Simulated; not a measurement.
# PLiSe4Zn, PBE: a self-consistent calculation at fixed positions

Program: an electronic-structure code (development build), plane waves with its own PAW datasets. The cell is a known structure type with other elements put in, then strained and with its atoms displaced. It was generated, and needn't be a real material.

## Input

Lengths are in Å, energies in eV and positions fractional. Keys for the starting density, mixing and convergence are left out.

```yaml
crystal:
  lattice:
    - [0.014411, 6.041905, 0.079872]
    - [5.91072, 0.014411, 0.017055]
    - [2.949318, 2.966117, -4.622685]
  atoms:
    - { symbol: P, position: [0.746429, 0.226619, 0.486712] }
    - { symbol: Li, position: [0.484108, 0.505555, 0.999126] }
    - { symbol: Se, position: [0.397906, 0.983588, 0.731601] }
    - { symbol: Se, position: [0.058177, 0.165869, 0.297438] }
    - { symbol: Se, position: [0.821758, 0.31051, 0.752815] }
    - { symbol: Se, position: [0.625893, 0.588116, 0.254381] }
    - { symbol: Zn, position: [0.965989, 0.008491, 0.978729] }
kpoints:
  mp_grid: { grid: [4, 4, 4], shift: [0.0, 0.5, 0.5] }
magnetization:
  spin_polarized: false
scf:
  occupations: { method: fermi_dirac }
  lower_state_search: "off"
hamiltonian:
  pseudopotentials: { kind: paw }
  xc: pbe
basis:
  ecutwfc: 420
```

## Result

- Free energy: -26155.5438 eV per cell, -3736.5063 eV per atom (its zero depends on the PAW datasets)
- Energy extrapolated to zero smearing: -26155.5438 eV per cell
- Valence electrons: 84
- k-points at the start of the run: 32
- Spin: not polarised

Electrons near each atom are the smooth valence density's integral over a sphere (radii in Å: P 1.39, Li 1.40, Se 1.40, Zn 1.40). The spheres may overlap, only waves up to 11 Å⁻¹ are summed, and the values aren't ionic charges.

| Atom | Electrons |
|---|---|
| P 1 | 6.36 |
| Li 2 | 2.84 |
| Se 3 | 15.51 |
| Se 4 | 15.55 |
| Se 5 | 15.39 |
| Se 6 | 15.12 |
| Zn 7 | 11.49 |

Long-wave Fourier components of the smooth valence density, as its integral over the cell times exp(-iG·r), in electrons:

| h k l | d, Å | Re | Im |
|---|---|---|---|
| 1 0 0 | 5.134 | 5.78 | 14.4 |
| 1 0 1 | 5.012 | 6.42 | -5.16 |
| 0 1 0 | 5.007 | 12.1 | -19.6 |
| 0 1 1 | 4.982 | 11.0 | 20.5 |
| 0 0 1 | 4.670 | 3.41 | 1.67 |
| 1 1 1 | 4.234 | 2.73 | 1.54 |
| 1 -1 0 | 4.215 | 7.28 | 2.57 |
| 1 1 0 | 3.173 | 15.9 | -36.3 |
| 1 -1 -1 | 3.151 | 1.26 | 39.8 |
| 1 -1 1 | 3.107 | 18.6 | -37.7 |
| 1 1 2 | 3.102 | 13.1 | 43.1 |
| 2 0 1 | 3.020 | -29.2 | -4.96 |
| 0 2 1 | 2.955 | -16.5 | 6.49 |
| 1 0 -1 | 2.798 | 3.82 | 6.76 |

This state isn't known to be the ground state.
